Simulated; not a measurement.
# HoIn, r2SCAN: a self-consistent calculation at fixed positions

Program: an electronic-structure code (development build), plane waves with its own PAW datasets. The cell is a known structure type with other elements put in, at an estimated volume. It was generated, and needn't be a real material.

## Input

Lengths are in Å, energies in eV and positions fractional. Keys for the starting density, mixing and convergence are left out.

```yaml
crystal:
  lattice:
    - [3.757642, 0.0, 0.0]
    - [0.0, 3.757642, 0.0]
    - [0.0, 0.0, 3.757642]
  atoms:
    - { symbol: Ho, position: [0.0, 0.0, 0.0] }
    - { symbol: In, position: [0.5, 0.5, 0.5] }
kpoints:
  mp_grid: { grid: [5, 5, 5], shift: [0.5, 0.5, 0.5] }
magnetization:
  spin_polarized: false
scf:
  occupations: { method: fermi_dirac, width: 0.1341 }
  lower_state_search: standard
hamiltonian:
  pseudopotentials: { kind: paw }
  xc: r2scan
basis:
  ecutwfc: 500
```

## Result

- Free energy: -16941.2258 eV per cell, -8470.6129 eV per atom (its zero depends on the PAW datasets)
- Energy extrapolated to zero smearing: -16940.9418 eV per cell
- Valence electrons: 34
- k-points at the start of the run: 63 (the crystal's symmetry wasn't imposed)
- Spin: not polarised

Electrons near each atom are the smooth valence density's integral over a sphere (radii in Å: Ho 1.40, In 1.40). The spheres may overlap, only waves up to 11 Å⁻¹ are summed, and the values aren't ionic charges.

| Atom | Electrons |
|---|---|
| Ho 1 | 18.91 |
| In 2 | 11.55 |

Long-wave Fourier components of the smooth valence density, as its integral over the cell times exp(-iG·r), in electrons:

| h k l | d, Å | Re | Im |
|---|---|---|---|
| 0 0 1 | 3.758 | 6.42 | 0.00 |
| 0 1 0 | 3.758 | 6.42 | 0.00 |
| 1 0 0 | 3.758 | 6.42 | 0.00 |
| 0 1 1 | 2.657 | 19.1 | 0.00 |
| 0 1 -1 | 2.657 | 19.1 | 0.00 |
| 1 0 1 | 2.657 | 19.1 | 0.00 |
| 1 0 -1 | 2.657 | 19.1 | 0.00 |
| 1 1 0 | 2.657 | 19.1 | 0.00 |
| 1 -1 0 | 2.657 | 19.1 | 0.00 |
| 1 1 1 | 2.170 | 5.20 | 0.00 |
| 1 1 -1 | 2.170 | 5.20 | 0.00 |
| 1 -1 1 | 2.170 | 5.20 | 0.00 |
| 1 -1 -1 | 2.170 | 5.20 | 0.00 |
| 0 0 2 | 1.879 | 13.0 | 0.00 |

This state isn't known to be the ground state.
